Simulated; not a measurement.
# Co4Cr2Ga2, PBE: a self-consistent calculation at fixed positions

Program: an electronic-structure code (development build), plane waves with its own PAW datasets. The cell is strained, with displaced atoms. It was generated, and needn't be a real material.

## Input

Lengths are in Å, energies in eV and positions fractional. Keys for the starting density, mixing and convergence are left out.

```yaml
crystal:
  lattice:
    - [-5.690009, 2.844669, 2.844893]
    - [2.845193, 0.000199, 2.845072]
    - [2.845299, 2.845164, 9.4e-05]
  atoms:
    - { symbol: Co, position: [0.153663, 0.33093, 0.419099] }
    - { symbol: Co, position: [0.580734, 0.865503, 0.858221] }
    - { symbol: Co, position: [0.366651, 0.132371, 0.134266] }
    - { symbol: Co, position: [0.900066, 0.62086, 0.612216] }
    - { symbol: Cr, position: [0.024336, 0.94128, 0.98838] }
    - { symbol: Cr, position: [0.490239, 0.52126, 0.514907] }
    - { symbol: Ga, position: [0.243203, 0.787854, 0.70127] }
    - { symbol: Ga, position: [0.721182, 0.251899, 0.304213] }
kpoints:
  mp_grid: { grid: [3, 5, 5], shift: [0.5, 0.0, 0.0] }
magnetization:
  spin_polarized: false
scf:
  occupations: { method: fermi_dirac }
  lower_state_search: "off"
hamiltonian:
  pseudopotentials: { kind: paw }
  xc: pbe
basis:
  ecutwfc: 420
```

## Result

- Free energy: -34824.1128 eV per cell, -4353.0141 eV per atom (its zero depends on the PAW datasets)
- Energy extrapolated to zero smearing: -34823.8986 eV per cell
- Valence electrons: 122
- k-points at the start of the run: 38
- Spin: not polarised

Electrons near each atom are the smooth valence density's integral over a sphere (radii in Å: Co 1.39, Cr 1.40, Ga 1.40). The spheres may overlap, only waves up to 11 Å⁻¹ are summed, and the values aren't ionic charges.

| Atom | Electrons |
|---|---|
| Co 1 | 17.42 |
| Co 2 | 17.24 |
| Co 3 | 17.40 |
| Co 4 | 17.04 |
| Cr 5 | 13.78 |
| Cr 6 | 13.91 |
| Ga 7 | 13.23 |
| Ga 8 | 12.55 |

Long-wave Fourier components of the smooth valence density, as the integral over the cell of the density times exp(-iG·r), in electrons:

| h k l | d, Å | Re | Im |
|---|---|---|---|
| 1 0 0 | 6.570 | -4.37 | -10.7 |
| 1 -1 -1 | 3.432 | 5.38 | -0.62 |
| 0 0 1 | 3.431 | -10.8 | 4.43 |
| 0 1 0 | 3.431 | 3.30 | 2.42 |
| 0 1 1 | 3.285 | -1.98 | 4.64 |
| 1 0 -1 | 3.285 | -3.20 | -2.77 |
| 1 -1 0 | 3.285 | 1.69 | -8.92 |
| 2 0 0 | 3.285 | 5.96 | -3.86 |
| 2 -1 -1 | 2.845 | -15.5 | 5.05 |
| 1 1 0 | 2.845 | -13.0 | -2.70 |
| 1 0 1 | 2.845 | -11.9 | 2.46 |
| 1 1 1 | 2.611 | 3.13 | -0.50 |
| 2 0 -1 | 2.611 | 6.86 | -10.7 |
| 2 -1 0 | 2.611 | 2.64 | -20.5 |

This state isn't known to be the ground state. Spin polarisation was switched off, and a magnetic state may lie much lower.
